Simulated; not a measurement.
# Fe2, PBE: a self-consistent calculation at fixed positions

Program: an electronic-structure code (development build), plane waves with its own PAW datasets. The system is an isolated atom, molecule or cluster in a periodic box.

## Input

Lengths are in Å, energies in eV and positions fractional. Keys for the starting density, mixing and convergence are left out.

```yaml
crystal:
  lattice:
    - [8.796519, 0.0, 0.0]
    - [0.0, 10.556494, 0.0]
    - [0.0, 0.0, 8.15913]
  atoms:
    - { symbol: Fe, position: [0.741089, 0.848978, 0.924884] }
    - { symbol: Fe, position: [0.964992, 0.754924, 0.177838] }
kpoints:
  mp_grid: { grid: [1, 1, 1], shift: [0.0, 0.0, 0.0] }
magnetization:
  spin_polarized: false
scf:
  occupations: { method: fermi_dirac }
  lower_state_search: "off"
hamiltonian:
  pseudopotentials: { kind: paw }
  xc: pbe
basis:
  ecutwfc: 420
```

## Result

- Free energy: -8948.0419 eV per cell, -4474.0209 eV per atom (its zero depends on the PAW datasets)
- Energy extrapolated to zero smearing: -8947.5400 eV per cell
- Valence electrons: 32
- k-points at the start of the run: 1
- Spin: not polarised

Electrons near each atom are the smooth valence density's integral over a sphere (radii in Å: Fe 1.40). The spheres may overlap, only waves up to 11 Å⁻¹ are summed, and the values aren't ionic charges.

| Atom | Electrons |
|---|---|
| Fe 1 | 14.82 |
| Fe 2 | 14.82 |

Long-wave Fourier components of the smooth valence density, as its integral over the cell times exp(-iG·r), in electrons:

| h k l | d, Å | Re | Im |
|---|---|---|---|
| 0 1 0 | 10.556 | 9.48 | 28.0 |
| 1 0 0 | 8.796 | 14.1 | 18.6 |
| 0 0 1 | 8.159 | 20.2 | -6.76 |
| 1 1 0 | 6.758 | -15.2 | 22.4 |
| 1 -1 0 | 6.758 | 15.4 | -5.11 |
| 0 1 1 | 6.456 | 15.5 | 20.5 |
| 0 1 -1 | 6.456 | 0.05 | 13.8 |
| 1 0 1 | 5.982 | 2.05 | 1.40 |
| 1 0 -1 | 5.982 | 9.15 | 27.2 |
| 0 2 0 | 5.278 | -18.6 | 14.2 |
| 1 1 1 | 5.205 | -2.80 | 9.94 |
| 1 1 -1 | 5.205 | -20.6 | 15.7 |
| 1 -1 1 | 5.205 | -4.63 | 3.48 |
| 1 -1 -1 | 5.205 | 27.4 | 0.05 |

This state isn't known to be the ground state.
